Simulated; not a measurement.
# Cd4O6, PBE0: a self-consistent calculation at fixed positions

Program: an electronic-structure code (development build), plane waves with its own PAW datasets. The cell is a known structure type with other elements put in, at an estimated volume. It was generated, and needn't be a real material.

## Input

Lengths are in Å, energies in eV and positions fractional. Keys for the starting density, mixing and convergence are left out.

```yaml
crystal:
  lattice:
    - [2.719996, 4.71117, 0.0]
    - [-2.719996, 4.71117, 0.0]
    - [0.0, -3.14078, 4.795234]
  atoms:
    - { symbol: Cd, position: [0.35731, 0.35731, 0.07193] }
    - { symbol: Cd, position: [0.14269, 0.14269, 0.42807] }
    - { symbol: Cd, position: [0.64269, 0.64269, 0.92807] }
    - { symbol: Cd, position: [0.85731, 0.85731, 0.57193] }
    - { symbol: O, position: [0.548, 0.952, 0.75] }
    - { symbol: O, position: [0.25, 0.548, 0.75] }
    - { symbol: O, position: [0.952, 0.25, 0.75] }
    - { symbol: O, position: [0.452, 0.048, 0.25] }
    - { symbol: O, position: [0.75, 0.452, 0.25] }
    - { symbol: O, position: [0.048, 0.75, 0.25] }
kpoints:
  mp_grid: { grid: [3, 3, 2], shift: [0, 0, 0] }
magnetization:
  spin_polarized: false
scf:
  occupations: { method: gaussian, width: 0.0272 }
hamiltonian:
  pseudopotentials: { kind: paw }
  xc: pbe0
basis:
  ecutwfc: 420
```

## Result

The hybrid ran on the mesh above. Its free energy and density were then corrected to a 4×4×4 mesh, by adding the change that a PBE run showed between the two meshes.

- Free energy: -36419.0288 eV per cell, -3641.9029 eV per atom (its zero depends on the PAW datasets)
- Valence electrons: 116
- k-points at the start of the run: 8
- Spin: not polarised

Electrons near each atom are the smooth valence density's integral over a sphere (radii in Å: Cd 1.40, O 0.95). The spheres may overlap, only waves up to 11 Å⁻¹ are summed, and the values aren't ionic charges.

| Atom | Electrons |
|---|---|
| Cd 1 | 19.04 |
| Cd 2 | 19.04 |
| Cd 3 | 19.04 |
| Cd 4 | 19.04 |
| O 5 | 5.61 |
| O 6 | 5.61 |
| O 7 | 5.61 |
| O 8 | 5.61 |
| O 9 | 5.61 |
| O 10 | 5.61 |

Long-wave Fourier components of the smooth valence density, as its integral over the cell times exp(-iG·r), in electrons:

| h k l | d, Å | Re | Im |
|---|---|---|---|
| 1 0 -1 | 3.941 | -17.8 | 0.00 |
| 0 1 -1 | 3.941 | -17.8 | 0.00 |
| 1 1 0 | 3.941 | -17.8 | 0.00 |
| 0 1 1 | 2.859 | -43.4 | 0.00 |
| 1 0 1 | 2.859 | -43.4 | 0.00 |
| 1 1 -2 | 2.859 | -43.4 | 0.00 |
| 1 2 -1 | 2.720 | 38.3 | 0.00 |
| 1 -1 0 | 2.720 | 38.3 | 0.00 |
| 2 1 -1 | 2.720 | 38.3 | 0.00 |
| 0 0 2 | 2.398 | 5.69 | 0.00 |
| 1 -1 1 | 2.366 | -18.2 | 0.00 |
| 1 -1 -1 | 2.366 | 18.2 | 0.00 |
| 1 2 0 | 2.366 | -18.2 | 0.00 |
| 1 2 -2 | 2.366 | 18.2 | 0.00 |

This state isn't known to be the ground state.
